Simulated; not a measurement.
# SbFe2Na3O5Pd, PBEsol: a self-consistent calculation at fixed positions

Program: an electronic-structure code (development build), plane waves with its own PAW datasets. The cell is a crystal's, with a point defect. It was generated, and needn't be a real material.

## Input

Lengths are in Å, energies in eV and positions fractional. Keys for the starting density, mixing and convergence are left out.

```yaml
crystal:
  lattice:
    - [2.845406, 4.774089, -0.086937]
    - [2.724003, -4.703936, -0.033033]
    - [1.983144, 0.054873, -5.506003]
  atoms:
    - { symbol: Sb, position: [0.983837, 0.973997, 0.023518] }
    - { symbol: Fe, position: [0.688835, 0.352821, 0.008803] }
    - { symbol: Fe, position: [0.323458, 0.67564, 0.015217] }
    - { symbol: Na, position: [0.489147, 0.49206, 0.501012] }
    - { symbol: Na, position: [0.819969, 0.165815, 0.501838] }
    - { symbol: Na, position: [0.165998, 0.836586, 0.480209] }
    - { symbol: O, position: [0.620331, 0.950113, 0.203718] }
    - { symbol: O, position: [0.068998, 0.367864, 0.791825] }
    - { symbol: O, position: [0.398228, 0.076507, 0.787563] }
    - { symbol: O, position: [0.920874, 0.628022, 0.218862] }
    - { symbol: O, position: [0.742535, 0.730504, 0.802729] }
    - { symbol: Pd, position: [0.256632, 0.25587, 0.188978] }
kpoints:
  mp_grid: { grid: [4, 4, 4], shift: [0.5, 0.0, 0.0] }
magnetization:
  spin_polarized: false
scf:
  occupations: { method: cold, width: 0.0404 }
  lower_state_search: "off"
hamiltonian:
  pseudopotentials: { kind: paw }
  xc: pbesol
basis:
  ecutwfc: 420
```

## Result

- Free energy: -29437.2783 eV per cell, -2453.1065 eV per atom (its zero depends on the PAW datasets)
- Energy extrapolated to zero smearing: -29437.2783 eV per cell
- Valence electrons: 122
- k-points at the start of the run: 32
- Spin: not polarised

Electrons near each atom are the smooth valence density's integral over a sphere (radii in Å: Sb 1.40, Fe 1.40, Na 1.40, O 0.95, Pd 1.40). The spheres may overlap, only waves up to 11 Å⁻¹ are summed, and the values aren't ionic charges.

| Atom | Electrons |
|---|---|
| Sb 1 | 14.24 |
| Fe 2 | 15.93 |
| Fe 3 | 15.79 |
| Na 4 | 8.55 |
| Na 5 | 8.51 |
| Na 6 | 8.58 |
| O 7 | 5.64 |
| O 8 | 5.58 |
| O 9 | 5.57 |
| O 10 | 5.73 |
| O 11 | 5.56 |
| Pd 12 | 18.28 |

Long-wave Fourier components of the smooth valence density, as its integral over the cell times exp(-iG·r), in electrons:

| h k l | d, Å | Re | Im |
|---|---|---|---|
| 0 0 1 | 5.462 | 29.7 | -14.1 |
| 1 -1 0 | 4.738 | 8.35 | -2.38 |
| 1 0 0 | 4.596 | 0.17 | -7.45 |
| 0 1 0 | 4.520 | -1.57 | -7.84 |
| 1 0 1 | 4.258 | -8.17 | -3.10 |
| 0 1 1 | 4.166 | -8.07 | -1.94 |
| 1 -1 1 | 3.598 | 0.04 | -8.40 |
| 1 -1 -1 | 3.560 | 2.04 | 6.79 |
| 1 0 -1 | 3.064 | 6.40 | -0.35 |
| 0 1 -1 | 3.052 | 0.84 | 0.63 |
| 1 0 2 | 2.773 | -7.10 | 5.87 |
| 1 1 1 | 2.763 | 7.46 | 0.77 |
| 0 1 2 | 2.739 | -10.4 | 5.87 |
| 0 0 2 | 2.731 | 22.2 | -9.25 |

This state isn't known to be the ground state.
